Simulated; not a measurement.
# O6Cr2, r2SCAN: a self-consistent calculation at fixed positions

Program: an electronic-structure code (development build), plane waves with its own PAW datasets. The cell is strained, with displaced atoms. It was generated, and needn't be a real material.

## Input

Lengths are in Å, energies in eV and positions fractional. Keys for the starting density, mixing and convergence are left out.

```yaml
crystal:
  lattice:
    - [2.35018983, 4.25507827, 0.00317388]
    - [2.41499332, -4.29134611, 0.00148779]
    - [-0.00559031, -0.00113162, -5.79637757]
  atoms:
    - { symbol: O, position: [0.13385159, 0.46068947, 0.73673933] }
    - { symbol: O, position: [0.48071424, 0.15846064, 0.25569009] }
    - { symbol: Cr, position: [0.8790152, 0.10631791, 0.75265177], spin: 3.0 }
    - { symbol: Cr, position: [0.086798, 0.88378171, 0.23566929], spin: 3.0 }
    - { symbol: O, position: [0.87289405, 0.85296652, 0.01381833] }
    - { symbol: O, position: [0.87893009, 0.88364977, 0.50691775] }
    - { symbol: O, position: [0.67227433, 0.21681482, 0.74317374] }
    - { symbol: O, position: [0.19863609, 0.66597927, 0.25858321] }
kpoints:
  mp_grid: { grid: [4, 4, 3], shift: [0.0, 0.0, 0.0] }
magnetization:
  spin_polarized: true
scf:
  occupations: { method: fermi_dirac }
hamiltonian:
  pseudopotentials: { kind: paw }
  xc: r2scan
basis:
  ecutwfc: 500
```

## Result

- Free energy: -10168.6424 eV per cell, -1271.0803 eV per atom (its zero depends on the PAW datasets)
- Energy extrapolated to zero smearing: -10168.6419 eV per cell
- Valence electrons: 64
- k-points at the start of the run: 26
- Spin: collinear, with every site's spin moment under 0.01 μB

Electrons near each atom are the smooth valence density's integral over a sphere (radii in Å: O 0.95, Cr 1.40). The spheres may overlap, only waves up to 11 Å⁻¹ are summed, and the values aren't ionic charges.

| Atom | Electrons |
|---|---|
| O 1 | 5.80 |
| O 2 | 5.60 |
| Cr 3 | 17.42 |
| Cr 4 | 17.17 |
| O 5 | 5.81 |
| O 6 | 5.68 |
| O 7 | 6.18 |
| O 8 | 5.96 |

Long-wave Fourier components of the smooth valence density, as the integral over the cell of the density times exp(-iG·r), in electrons:

| h k l | d, Å | Re | Im |
|---|---|---|---|
| 0 0 1 | 5.796 | 0.00 | -0.33 |
| 1 -1 0 | 4.273 | 0.49 | -0.65 |
| 0 1 0 | 4.189 | 19.8 | 1.95 |
| 1 0 0 | 4.135 | 21.8 | 4.28 |
| 1 -1 -1 | 3.440 | 26.4 | -0.02 |
| 1 -1 1 | 3.439 | -24.6 | -3.33 |
| 0 1 -1 | 3.397 | -18.2 | 4.85 |
| 0 1 1 | 3.393 | 19.0 | -2.22 |
| 1 0 -1 | 3.369 | 17.9 | -2.72 |
| 1 0 1 | 3.363 | -16.6 | 3.02 |
| 0 0 2 | 2.898 | -26.2 | -2.83 |
| 1 -2 0 | 2.462 | 2.85 | -13.9 |
| 2 -1 0 | 2.429 | 3.56 | 11.8 |
| 1 -1 -2 | 2.399 | 15.7 | 0.92 |

This state isn't known to be the ground state.
